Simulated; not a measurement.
# P4I8, revPBE: a self-consistent calculation at fixed positions

Program: an electronic-structure code (development build), plane waves with its own PAW datasets. The cell is a known structure type with other elements put in, at an estimated volume. It was generated, and needn't be a real material.

## Input

Lengths are in Å, energies in eV and positions fractional. Keys for the starting density, mixing and convergence are left out.

```yaml
crystal:
  lattice:
    - [13.340508, 0.0, 0.0]
    - [0.0, 7.361197, 0.0]
    - [0.0, 0.0, 3.905155]
  atoms:
    - { symbol: P, position: [0.11, 0.395, 0.25] }
    - { symbol: P, position: [0.89, 0.605, 0.75] }
    - { symbol: P, position: [0.61, 0.105, 0.75] }
    - { symbol: P, position: [0.39, 0.895, 0.25] }
    - { symbol: I, position: [0.0655, 0.8295, 0.25] }
    - { symbol: I, position: [0.9345, 0.1705, 0.75] }
    - { symbol: I, position: [0.5655, 0.6705, 0.75] }
    - { symbol: I, position: [0.4345, 0.3295, 0.25] }
    - { symbol: I, position: [0.715, 0.352, 0.25] }
    - { symbol: I, position: [0.285, 0.648, 0.75] }
    - { symbol: I, position: [0.215, 0.148, 0.75] }
    - { symbol: I, position: [0.785, 0.852, 0.25] }
kpoints:
  mp_grid: { grid: [2, 3, 5], shift: [0.0, 0.5, 0.5] }
magnetization:
  spin_polarized: false
scf:
  occupations: { method: fermi_dirac }
  lower_state_search: "off"
hamiltonian:
  pseudopotentials: { kind: paw }
  xc: revpbe
basis:
  ecutwfc: 420
```

## Result

- Free energy: -63176.9832 eV per cell, -5264.7486 eV per atom (its zero depends on the PAW datasets)
- Energy extrapolated to zero smearing: -63176.8078 eV per cell
- Valence electrons: 156
- k-points at the start of the run: 12
- Spin: not polarised

Electrons near each atom are the smooth valence density's integral over a sphere (radii in Å: P 1.39, I 1.40). The spheres may overlap, only waves up to 11 Å⁻¹ are summed, and the values aren't ionic charges.

| Atom | Electrons |
|---|---|
| P 1 | 3.74 |
| P 2 | 3.74 |
| P 3 | 3.74 |
| P 4 | 3.74 |
| I 5 | 14.94 |
| I 6 | 14.94 |
| I 7 | 14.94 |
| I 8 | 14.94 |
| I 9 | 14.92 |
| I 10 | 14.92 |
| I 11 | 14.92 |
| I 12 | 14.92 |

Long-wave Fourier components of the smooth valence density, as its integral over the cell times exp(-iG·r), in electrons:

| h k l | d, Å | Re | Im |
|---|---|---|---|
| 2 0 0 | 6.670 | -10.4 | 0.00 |
| 1 1 0 | 6.445 | 24.5 | 0.00 |
| 1 -1 0 | 6.445 | 24.5 | 0.00 |
| 2 1 0 | 4.943 | 8.86 | 0.00 |
| 2 -1 0 | 4.943 | -8.86 | 0.00 |
| 3 1 0 | 3.806 | -6.19 | 0.00 |
| 3 -1 0 | 3.806 | -6.19 | 0.00 |
| 1 0 1 | 3.748 | 21.1 | 0.00 |
| 1 0 -1 | 3.748 | -21.1 | 0.00 |
| 0 2 0 | 3.681 | -36.8 | 0.00 |
| 1 2 0 | 3.548 | -21.8 | 0.00 |
| 1 -2 0 | 3.548 | 21.8 | 0.00 |
| 1 1 1 | 3.340 | 39.2 | 0.00 |
| 1 1 -1 | 3.340 | -39.2 | 0.00 |

This state isn't known to be the ground state.
